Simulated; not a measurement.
# VCl2, PBE0: a self-consistent calculation at fixed positions

Program: an electronic-structure code (development build), plane waves with its own PAW datasets. The cell matches entry 1528165 of the Crystallography Open Database, at 1.031 times its volume per atom.

## Input

Lengths are in Å, energies in eV and positions fractional. Keys for the starting density, mixing and convergence are left out.

```yaml
crystal:
  lattice:
    - [3.63687736, 0.0, 0.0]
    - [-1.81843868, 3.14962671, 0.0]
    - [0.0, 0.0, 5.88972083]
  atoms:
    - { symbol: V, position: [0.0, 0.0, 0.0], spin: 2.0 }
    - { symbol: Cl, position: [0.3333, 0.6667, 0.25], spin: 0.0 }
    - { symbol: Cl, position: [0.6667, 0.3333, 0.75], spin: 0.0 }
kpoints:
  mp_grid: { grid: [6, 6, 3], shift: [0, 0, 0] }
magnetization:
  spin_polarized: true
scf:
  occupations: { method: fermi_dirac }
hamiltonian:
  pseudopotentials: { kind: paw }
  xc: pbe0
basis:
  ecutwfc: 420
```

## Result

- Free energy: -5077.1772 eV per cell, -1692.3924 eV per atom (its zero depends on the PAW datasets)
- Energy extrapolated to zero smearing: -5077.1772 eV per cell
- Valence electrons: 27
- k-points at the start of the run: 34
- Spin: collinear
- Total spin moment of the cell: about 3.0 μB

Electrons near each atom are the smooth valence density's integral over a sphere (radii in Å: V 1.40, Cl 1.28). The spheres may overlap, only waves up to 11 Å⁻¹ are summed, and the values aren't ionic charges. The spin moments are the program's own, from other spheres that don't overlap.

| Atom | Electrons | Spin moment, μB |
|---|---|---|
| V 1 | 11.79 | 2.57 |
| Cl 2 | 6.26 | 0.00 |
| Cl 3 | 6.26 | 0.00 |

Long-wave Fourier components of the smooth valence density, as its integral over the cell times exp(-iG·r), in electrons:

| h k l | d, Å | Re | Im |
|---|---|---|---|
| 0 0 1 | 5.890 | 11.2 | 0.00 |
| 1 -1 0 | 3.150 | 4.85 | 0.00 |
| 0 1 0 | 3.150 | 4.85 | 0.00 |
| 1 0 0 | 3.150 | 4.85 | 0.00 |
| 0 0 2 | 2.945 | 1.45 | 0.00 |
| 1 -1 1 | 2.777 | 13.3 | 0.00 |
| 1 -1 -1 | 2.777 | 2.47 | 0.00 |
| 0 1 1 | 2.777 | 13.3 | 0.00 |
| 0 1 -1 | 2.777 | 2.47 | 0.00 |
| 1 0 1 | 2.777 | 2.47 | 0.00 |
| 1 0 -1 | 2.777 | 13.3 | 0.00 |
| 1 -1 2 | 2.151 | 8.15 | 0.00 |
| 1 -1 -2 | 2.151 | 7.99 | 0.00 |
| 0 1 2 | 2.151 | 8.15 | 0.00 |

This state isn't known to be the ground state.
